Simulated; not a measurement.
# Au2HgSi2, PBE0: a self-consistent calculation at fixed positions

Program: an electronic-structure code (development build), plane waves with its own PAW datasets. The cell is a known structure type with other elements put in, then strained and with its atoms displaced. It was generated, and needn't be a real material.

## Input

Lengths are in Å, energies in eV and positions fractional. Keys for the starting density, mixing and convergence are left out.

```yaml
crystal:
  lattice:
    - [0.041451, 4.227021, -0.027545]
    - [4.315071, 0.041451, -0.03635]
    - [2.221992, 2.167374, -5.12325]
  atoms:
    - { symbol: Au, position: [0.710746, 0.249739, 0.499211] }
    - { symbol: Au, position: [0.244654, 0.782238, 0.494973] }
    - { symbol: Hg, position: [0.054318, 0.96652, 0.034626] }
    - { symbol: Si, position: [0.447467, 0.450466, 0.21786] }
    - { symbol: Si, position: [0.592346, 0.587354, 0.787249] }
kpoints:
  mp_grid: { grid: [3, 3, 2], shift: [0, 0, 0] }
magnetization:
  spin_polarized: false
scf:
  occupations: { method: gaussian, width: 0.0191 }
hamiltonian:
  pseudopotentials: { kind: paw }
  xc: pbe0
basis:
  ecutwfc: 420
```

## Result

The hybrid ran on the mesh above. Its free energy and density were then corrected to a 5×5×4 mesh, by adding the change that a PBE run showed between the two meshes.

- Free energy: -41383.8326 eV per cell, -8276.7665 eV per atom (its zero depends on the PAW datasets)
- Valence electrons: 66
- k-points at the start of the run: 10
- Spin: not polarised

Electrons near each atom are the smooth valence density's integral over a sphere (radii in Å: Au 1.40, Hg 1.40, Si 1.40). The spheres may overlap, only waves up to 11 Å⁻¹ are summed, and the values aren't ionic charges.

| Atom | Electrons |
|---|---|
| Au 1 | 18.06 |
| Au 2 | 17.99 |
| Hg 3 | 18.54 |
| Si 4 | 3.66 |
| Si 5 | 3.41 |

Long-wave Fourier components of the smooth valence density, as its integral over the cell times exp(-iG·r), in electrons:

| h k l | d, Å | Re | Im |
|---|---|---|---|
| 0 0 1 | 5.090 | -14.3 | -4.20 |
| 0 1 1 | 3.996 | 10.3 | 0.40 |
| 0 1 0 | 3.948 | 14.2 | 3.24 |
| 1 0 1 | 3.921 | 13.0 | -7.16 |
| 1 0 0 | 3.886 | 7.84 | -4.99 |
| 1 1 1 | 3.048 | -9.47 | -6.22 |
| 1 -1 0 | 2.990 | -10.0 | -12.2 |
| 0 1 2 | 2.689 | 13.4 | -2.73 |
| 1 0 2 | 2.663 | 7.02 | -8.31 |
| 0 1 -1 | 2.646 | 8.02 | 4.88 |
| 1 1 2 | 2.640 | 29.3 | -4.28 |
| 1 0 -1 | 2.630 | 13.7 | -1.13 |
| 1 1 0 | 2.591 | 31.3 | -0.80 |
| 1 -1 -1 | 2.581 | 30.1 | 0.89 |

This state isn't known to be the ground state.
